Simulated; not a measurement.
# Sc2Ge2Au2, PBE: a self-consistent calculation at fixed positions

Program: an electronic-structure code (development build), plane waves with its own PAW datasets. The cell is strained, with displaced atoms. It was generated, and needn't be a real material.

## Input

Lengths are in Å, energies in eV and positions fractional. Keys for the starting density, mixing and convergence are left out.

```yaml
crystal:
  lattice:
    - [2.22909, 3.824169, -0.043882]
    - [-2.187541, 3.800181, 0.006317]
    - [-0.079767, -0.034462, 6.917038]
  atoms:
    - { symbol: Sc, position: [0.988429, 0.021991, 0.006948] }
    - { symbol: Sc, position: [0.008403, 0.987113, 0.508872] }
    - { symbol: Ge, position: [0.371317, 0.298339, 0.291768] }
    - { symbol: Ge, position: [0.652001, 0.669671, 0.813967] }
    - { symbol: Au, position: [0.343954, 0.374542, 0.712833] }
    - { symbol: Au, position: [0.682027, 0.65065, 0.204195] }
kpoints:
  mp_grid: { grid: [5, 5, 3], shift: [0.0, 0.0, 0.0] }
magnetization:
  spin_polarized: false
scf:
  occupations: { method: tetrahedron }
  lower_state_search: "off"
hamiltonian:
  pseudopotentials: { kind: paw }
  xc: pbe
basis:
  ecutwfc: 420
```

## Result

- Free energy: -39164.1949 eV per cell, -6527.3658 eV per atom (its zero depends on the PAW datasets)
- Valence electrons: 88
- k-points at the start of the run: 38
- Spin: not polarised

Electrons near each atom are the smooth valence density's integral over a sphere (radii in Å: Sc 1.40, Ge 1.40, Au 1.40). The spheres may overlap, only waves up to 11 Å⁻¹ are summed, and the values aren't ionic charges.

| Atom | Electrons |
|---|---|
| Sc 1 | 9.49 |
| Sc 2 | 9.46 |
| Ge 3 | 13.06 |
| Ge 4 | 13.15 |
| Au 5 | 17.99 |
| Au 6 | 18.02 |

Long-wave Fourier components of the smooth valence density, as the integral over the cell of the density times exp(-iG·r), in electrons:

| h k l | d, Å | Re | Im |
|---|---|---|---|
| 0 0 1 | 6.915 | 2.61 | -0.22 |
| 1 0 0 | 3.839 | -12.4 | 2.30 |
| 1 1 0 | 3.812 | -4.69 | 1.03 |
| 0 1 0 | 3.803 | -11.6 | 0.13 |
| 0 0 2 | 3.458 | -24.9 | -1.66 |
| 1 0 -1 | 3.392 | -7.09 | 12.3 |
| 0 1 1 | 3.354 | -0.25 | 6.49 |
| 1 1 -1 | 3.352 | 4.05 | -17.1 |
| 1 1 1 | 3.325 | -7.32 | -8.24 |
| 1 0 1 | 3.322 | 6.30 | 11.4 |
| 0 1 -1 | 3.312 | -2.09 | 12.7 |
| 1 0 -2 | 2.601 | 29.1 | 3.48 |
| 0 1 2 | 2.578 | 27.1 | 2.01 |
| 1 1 -2 | 2.574 | 21.5 | -0.41 |

This state isn't known to be the ground state.
